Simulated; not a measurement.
# SrLiBr2Cl8, a composed functional: a self-consistent calculation at fixed positions

Program: an electronic-structure code (development build), plane waves with its own PAW datasets. The cell is a crystal's, with a point defect. It was generated, and needn't be a real material.

## Input

Lengths are in Å, energies in eV and positions fractional. Keys for the starting density, mixing and convergence are left out.

```yaml
crystal:
  lattice:
    - [5.441301, 0.003094, 0.016846]
    - [-0.007629, 8.109021, -0.36831]
    - [-0.314688, -0.405211, 9.206318]
  atoms:
    - { symbol: Sr, position: [0.583722, 0.066558, 0.645046] }
    - { symbol: Li, position: [0.589593, 0.915724, 0.151528] }
    - { symbol: Br, position: [0.4541, 0.72942, 0.768365] }
    - { symbol: Br, position: [0.479087, 0.287218, 0.298044] }
    - { symbol: Cl, position: [0.067612, 0.477784, 0.156811] }
    - { symbol: Cl, position: [0.161797, 0.923931, 0.841899] }
    - { symbol: Cl, position: [0.815001, 0.569019, 0.019029] }
    - { symbol: Cl, position: [0.101954, 0.49117, 0.670757] }
    - { symbol: Cl, position: [0.805426, 0.393586, 0.487119] }
    - { symbol: Cl, position: [0.174376, 0.068406, 0.317543] }
    - { symbol: Cl, position: [0.863238, 0.879583, 0.415648] }
    - { symbol: Cl, position: [0.893442, 0.146434, 0.916269] }
kpoints:
  mp_grid: { grid: [4, 3, 2], shift: [0.5, 0.5, 0.0] }
magnetization:
  spin_polarized: false
scf:
  occupations: { method: fermi_dirac }
  lower_state_search: "off"
hamiltonian:
  pseudopotentials: { kind: paw }
  xc:
    exchange: { pbe: { weight: 1.0, kappa: 0.481, mu: 0.2284 } }
    correlation: pbesol
basis:
  ecutwfc: 420
```

## Result

- Free energy: -17969.8340 eV per cell, -1497.4862 eV per atom (its zero depends on the PAW datasets)
- Energy extrapolated to zero smearing: -17969.7564 eV per cell
- Valence electrons: 83
- k-points at the start of the run: 12
- Spin: not polarised

Electrons near each atom are the smooth valence density's integral over a sphere (radii in Å: Sr 1.40, Li 1.40, Br 1.40, Cl 1.28). The spheres may overlap, only waves up to 11 Å⁻¹ are summed, and the values aren't ionic charges.

| Atom | Electrons |
|---|---|
| Sr 1 | 7.89 |
| Li 2 | 2.13 |
| Br 3 | 6.01 |
| Br 4 | 5.95 |
| Cl 5 | 6.17 |
| Cl 6 | 6.13 |
| Cl 7 | 6.19 |
| Cl 8 | 6.07 |
| Cl 9 | 6.07 |
| Cl 10 | 6.10 |
| Cl 11 | 6.13 |
| Cl 12 | 6.12 |

Long-wave Fourier components of the smooth valence density, as its integral over the cell times exp(-iG·r), in electrons:

| h k l | d, Å | Re | Im |
|---|---|---|---|
| 0 0 1 | 9.179 | -3.83 | 3.47 |
| 0 1 0 | 8.085 | 4.12 | -4.99 |
| 0 1 -1 | 6.355 | 4.01 | 1.33 |
| 0 1 1 | 5.815 | -11.4 | 9.23 |
| 1 0 0 | 5.439 | 9.27 | 5.56 |
| 1 0 -1 | 4.745 | 4.62 | 0.89 |
| 1 0 1 | 4.616 | 6.08 | -5.62 |
| 0 0 2 | 4.590 | -5.84 | 3.80 |
| 1 -1 0 | 4.520 | -9.55 | -1.32 |
| 1 1 0 | 4.506 | -5.56 | -1.91 |
| 1 1 -1 | 4.171 | -0.97 | -14.9 |
| 0 1 -2 | 4.154 | -5.61 | -15.0 |
| 1 -1 1 | 4.094 | -8.64 | -9.15 |
| 0 2 0 | 4.043 | 15.4 | 1.35 |

This state isn't known to be the ground state.
